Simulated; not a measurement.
# Pb2Lu2, r2SCAN: a self-consistent calculation at fixed positions

Program: an electronic-structure code (development build), plane waves with its own PAW datasets. The cell is a known structure type with other elements put in, then strained and with its atoms displaced. It was generated, and needn't be a real material.

## Input

Lengths are in Å, energies in eV and positions fractional. Keys for the starting density, mixing and convergence are left out.

```yaml
crystal:
  lattice:
    - [-0.025907, 4.434192, 0.014018]
    - [4.486232, -0.025907, 0.000318]
    - [2.229797, 2.188043, -5.087691]
  atoms:
    - { symbol: Pb, position: [0.61136, 0.481658, 0.944819] }
    - { symbol: Pb, position: [0.249617, 0.669989, 0.559024] }
    - { symbol: Lu, position: [0.976309, 0.05723, 0.020109] }
    - { symbol: Lu, position: [0.704804, 0.292958, 0.520305] }
kpoints:
  mp_grid: { grid: [5, 5, 4], shift: [0.0, 0.0, 0.0] }
magnetization:
  spin_polarized: false
scf:
  occupations: { method: tetrahedron }
  lower_state_search: "off"
hamiltonian:
  pseudopotentials: { kind: paw }
  xc: r2scan
basis:
  ecutwfc: 500
```

## Result

- Free energy: -53327.8293 eV per cell, -13331.9573 eV per atom (its zero depends on the PAW datasets)
- Valence electrons: 78
- k-points at the start of the run: 51
- Spin: not polarised

Electrons near each atom are the smooth valence density's integral over a sphere (radii in Å: Pb 1.40, Lu 1.40). The spheres may overlap, only waves up to 11 Å⁻¹ are summed, and the values aren't ionic charges.

| Atom | Electrons |
|---|---|
| Pb 1 | 12.42 |
| Pb 2 | 12.37 |
| Lu 3 | 23.04 |
| Lu 4 | 23.00 |

Long-wave Fourier components of the smooth valence density, as its integral over the cell times exp(-iG·r), in electrons:

| h k l | d, Å | Re | Im |
|---|---|---|---|
| 0 0 1 | 5.095 | 0.10 | 7.76 |
| 0 1 0 | 4.106 | -1.12 | -18.8 |
| 0 1 1 | 4.105 | 17.9 | -5.00 |
| 1 0 0 | 4.075 | 6.62 | 18.6 |
| 1 0 1 | 4.056 | 17.3 | -6.70 |
| 1 -1 0 | 3.172 | -1.16 | -2.66 |
| 1 1 1 | 3.135 | -1.00 | -6.75 |
| 0 1 -1 | 2.708 | 16.5 | 9.35 |
| 0 1 2 | 2.708 | 1.99 | -21.4 |
| 1 0 -1 | 2.705 | 16.1 | 1.75 |
| 1 -1 -1 | 2.698 | 34.5 | 12.7 |
| 1 0 2 | 2.688 | 4.35 | 9.54 |
| 1 -1 1 | 2.688 | 39.4 | 4.65 |
| 1 1 0 | 2.676 | 42.9 | -3.58 |

This state isn't known to be the ground state.
